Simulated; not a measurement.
# Si12Tm12Cu12, PBE: a self-consistent calculation at fixed positions

Program: an electronic-structure code (development build), plane waves with its own PAW datasets. The cell is a slab in vacuum. It was generated, and needn't be a real material.

## Input

Lengths are in Å, energies in eV and positions fractional. Keys for the starting density, mixing and convergence are left out.

```yaml
crystal:
  lattice:
    - [7.276899, 0.0, 0.0]
    - [-0.069917, 4.206655, 0.0]
    - [0.0, 0.0, 37.79841617]
  atoms:
    - { symbol: Si, position: [0.755123, 0.765232, 0.22487715] }
    - { symbol: Si, position: [0.751091, 0.187453, 0.32360367] }
    - { symbol: Si, position: [0.721856, 0.712738, 0.42098434] }
    - { symbol: Si, position: [0.771083, 0.276102, 0.51679062] }
    - { symbol: Si, position: [0.773161, 0.74618, 0.60934336] }
    - { symbol: Si, position: [0.744987, 0.237206, 0.70485682] }
    - { symbol: Si, position: [0.245913, 0.733626, 0.29435201] }
    - { symbol: Si, position: [0.271681, 0.261558, 0.39135893] }
    - { symbol: Si, position: [0.263011, 0.726883, 0.48372201] }
    - { symbol: Si, position: [0.250496, 0.226433, 0.57805071] }
    - { symbol: Si, position: [0.264058, 0.733981, 0.67675581] }
    - { symbol: Si, position: [0.280864, 0.203536, 0.77512285] }
    - { symbol: Tm, position: [0.002619, 0.23316, 0.2607684] }
    - { symbol: Tm, position: [0.989133, 0.741443, 0.3555137] }
    - { symbol: Tm, position: [0.997275, 0.244486, 0.45472588] }
    - { symbol: Tm, position: [0.013002, 0.728193, 0.54874747] }
    - { symbol: Tm, position: [0.035638, 0.221538, 0.64450455] }
    - { symbol: Tm, position: [0.052533, 0.753279, 0.74044256] }
    - { symbol: Tm, position: [0.506151, 0.248605, 0.26316173] }
    - { symbol: Tm, position: [0.497381, 0.747062, 0.35029615] }
    - { symbol: Tm, position: [0.502134, 0.260914, 0.45008205] }
    - { symbol: Tm, position: [0.49581, 0.723235, 0.54750478] }
    - { symbol: Tm, position: [0.519656, 0.199133, 0.64341104] }
    - { symbol: Tm, position: [0.520957, 0.707566, 0.73702714] }
    - { symbol: Cu, position: [0.250252, 0.708462, 0.22905596] }
    - { symbol: Cu, position: [0.230882, 0.239062, 0.32902676] }
    - { symbol: Cu, position: [0.265861, 0.753718, 0.4227603] }
    - { symbol: Cu, position: [0.267868, 0.248616, 0.51951486] }
    - { symbol: Cu, position: [0.269344, 0.756897, 0.60517011] }
    - { symbol: Cu, position: [0.273441, 0.235949, 0.70654152] }
    - { symbol: Cu, position: [0.774316, 0.704471, 0.29764126] }
    - { symbol: Cu, position: [0.771273, 0.255339, 0.38465982] }
    - { symbol: Cu, position: [0.777699, 0.733731, 0.48385453] }
    - { symbol: Cu, position: [0.770873, 0.311308, 0.58073686] }
    - { symbol: Cu, position: [0.765968, 0.755507, 0.68084494] }
    - { symbol: Cu, position: [0.771904, 0.212641, 0.77044808] }
kpoints:
  mp_grid: { grid: [3, 4, 1], shift: [0.0, 0.0, 0.0] }
magnetization:
  spin_polarized: false
scf:
  occupations: { method: fermi_dirac }
  lower_state_search: "off"
hamiltonian:
  pseudopotentials: { kind: paw }
  xc: pbe
efield:
  axis: 3
  dipole_correction: true
basis:
  ecutwfc: 420
```

## Result

- Free energy: -242077.6491 eV per cell, -6724.3791 eV per atom (its zero depends on the PAW datasets)
- Energy extrapolated to zero smearing: -242075.2762 eV per cell
- Valence electrons: 552
- k-points at the start of the run: 7
- Spin: not polarised

Electrons near each atom are the smooth valence density's integral over a sphere (radii in Å: Si 1.40, Tm 1.40, Cu 1.40). The spheres may overlap, only waves up to 11 Å⁻¹ are summed, and the values aren't ionic charges.

| Atom | Electrons |
|---|---|
| Si 1 | 2.91 |
| Si 2 | 3.61 |
| Si 3 | 3.38 |
| Si 4 | 3.44 |
| Si 5 | 3.52 |
| Si 6 | 3.48 |
| Si 7 | 3.43 |
| Si 8 | 3.41 |
| Si 9 | 3.44 |
| Si 10 | 3.66 |
| Si 11 | 3.43 |
| Si 12 | 2.99 |
| Tm 13 | 20.88 |
| Tm 14 | 20.95 |
| Tm 15 | 20.90 |
| Tm 16 | 20.97 |
| Tm 17 | 20.91 |
| Tm 18 | 20.87 |
| Tm 19 | 20.87 |
| Tm 20 | 20.96 |
| Tm 21 | 20.98 |
| Tm 22 | 20.94 |
| Tm 23 | 20.90 |
| Tm 24 | 20.92 |
| Cu 25 | 18.27 |
| Cu 26 | 18.71 |
| Cu 27 | 18.78 |
| Cu 28 | 18.83 |
| Cu 29 | 18.77 |
| Cu 30 | 18.77 |
| Cu 31 | 18.81 |
| Cu 32 | 18.70 |
| Cu 33 | 18.76 |
| Cu 34 | 18.86 |
| Cu 35 | 18.77 |
| Cu 36 | 18.24 |

Long-wave Fourier components of the smooth valence density, as the integral over the cell of the density times exp(-iG·r), in electrons:

| h k l | d, Å | Re | Im |
|---|---|---|---|
| 0 0 1 | 37.798 | -299 | 0.13 |
| 0 0 2 | 18.899 | -69.6 | 0.96 |
| 0 0 3 | 12.600 | 81.9 | 1.03 |
| 0 0 4 | 9.450 | 64.0 | -8.38 |
| 0 0 5 | 7.560 | -33.4 | 13.1 |
| 1 0 0 | 7.276 | 5.73 | -6.68 |
| 1 0 1 | 7.145 | -13.5 | -0.80 |
| 1 0 -1 | 7.145 | 8.93 | 8.65 |
| 1 0 2 | 6.790 | -16.1 | 2.92 |
| 1 0 -2 | 6.790 | 14.6 | -6.23 |
| 1 0 3 | 6.301 | 16.5 | 5.85 |
| 1 0 -3 | 6.301 | -20.0 | 2.65 |
| 0 0 6 | 6.300 | -50.7 | -5.42 |
| 1 0 4 | 5.765 | 17.6 | -9.76 |

This state isn't known to be the ground state. Spin polarisation was switched off, and a magnetic state may lie much lower.
